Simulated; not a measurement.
# W4Te8, PBE: a self-consistent calculation at fixed positions

Program: an electronic-structure code (development build), plane waves with its own PAW datasets. The cell is strained, with displaced atoms. It was generated, and needn't be a real material.

## Input

Lengths are in Å, energies in eV and positions fractional. Keys for the starting density, mixing and convergence are left out.

```yaml
crystal:
  lattice:
    - [6.325844, 0.04031, 0.076249]
    - [0.022433, 3.547579, -0.05439]
    - [0.170777, -0.218897, 13.655954]
  atoms:
    - { symbol: W, position: [0.551645, 0.968259, 0.968754] }
    - { symbol: W, position: [0.47629, 0.479662, 0.485966] }
    - { symbol: W, position: [0.867274, 0.578948, 0.99351] }
    - { symbol: W, position: [0.07695, 0.091421, 0.489937] }
    - { symbol: Te, position: [0.290077, 0.553976, 0.102531] }
    - { symbol: Te, position: [0.67726, 0.990968, 0.584047] }
    - { symbol: Te, position: [0.392411, 0.930485, 0.336967] }
    - { symbol: Te, position: [0.625733, 0.495833, 0.83504] }
    - { symbol: Te, position: [0.839938, 0.585276, 0.379084] }
    - { symbol: Te, position: [0.204829, 0.991545, 0.904847] }
    - { symbol: Te, position: [0.731262, 0.004808, 0.148409] }
    - { symbol: Te, position: [0.183937, 0.530441, 0.624646] }
kpoints:
  mp_grid: { grid: [3, 5, 2], shift: [0.5, 0.0, 0.5] }
magnetization:
  spin_polarized: false
scf:
  occupations: { method: fermi_dirac }
  lower_state_search: "off"
hamiltonian:
  pseudopotentials: { kind: paw }
  xc: pbe
basis:
  ecutwfc: 420
```

## Result

- Free energy: -97374.6045 eV per cell, -8114.5504 eV per atom (its zero depends on the PAW datasets)
- Energy extrapolated to zero smearing: -97374.5153 eV per cell
- Valence electrons: 184
- k-points at the start of the run: 15
- Spin: not polarised

Electrons near each atom are the smooth valence density's integral over a sphere (radii in Å: W 1.40, Te 1.40). The spheres may overlap, only waves up to 11 Å⁻¹ are summed, and the values aren't ionic charges.

| Atom | Electrons |
|---|---|
| W 1 | 13.00 |
| W 2 | 12.67 |
| W 3 | 12.45 |
| W 4 | 12.46 |
| Te 5 | 14.05 |
| Te 6 | 14.35 |
| Te 7 | 14.19 |
| Te 8 | 14.36 |
| Te 9 | 14.23 |
| Te 10 | 14.33 |
| Te 11 | 14.16 |
| Te 12 | 14.34 |

Long-wave Fourier components of the smooth valence density, as its integral over the cell times exp(-iG·r), in electrons:

| h k l | d, Å | Re | Im |
|---|---|---|---|
| 0 0 1 | 13.648 | -1.53 | -3.71 |
| 0 0 2 | 6.824 | 47.0 | 8.01 |
| 1 0 0 | 6.324 | -19.4 | 4.97 |
| 1 0 1 | 5.793 | -2.00 | 5.99 |
| 1 0 -1 | 5.684 | -9.23 | 4.67 |
| 1 0 2 | 4.697 | 1.25 | -7.65 |
| 1 0 -2 | 4.582 | 6.48 | 4.58 |
| 0 0 3 | 4.549 | -3.15 | 9.99 |
| 1 0 3 | 3.737 | 11.3 | -8.38 |
| 1 0 -3 | 3.650 | 3.05 | -2.24 |
| 0 1 0 | 3.546 | 0.88 | 16.2 |
| 0 1 -1 | 3.459 | -2.97 | 14.1 |
| 0 0 4 | 3.412 | -32.6 | -5.68 |
| 0 1 1 | 3.406 | 10.2 | -1.59 |

This state isn't known to be the ground state.
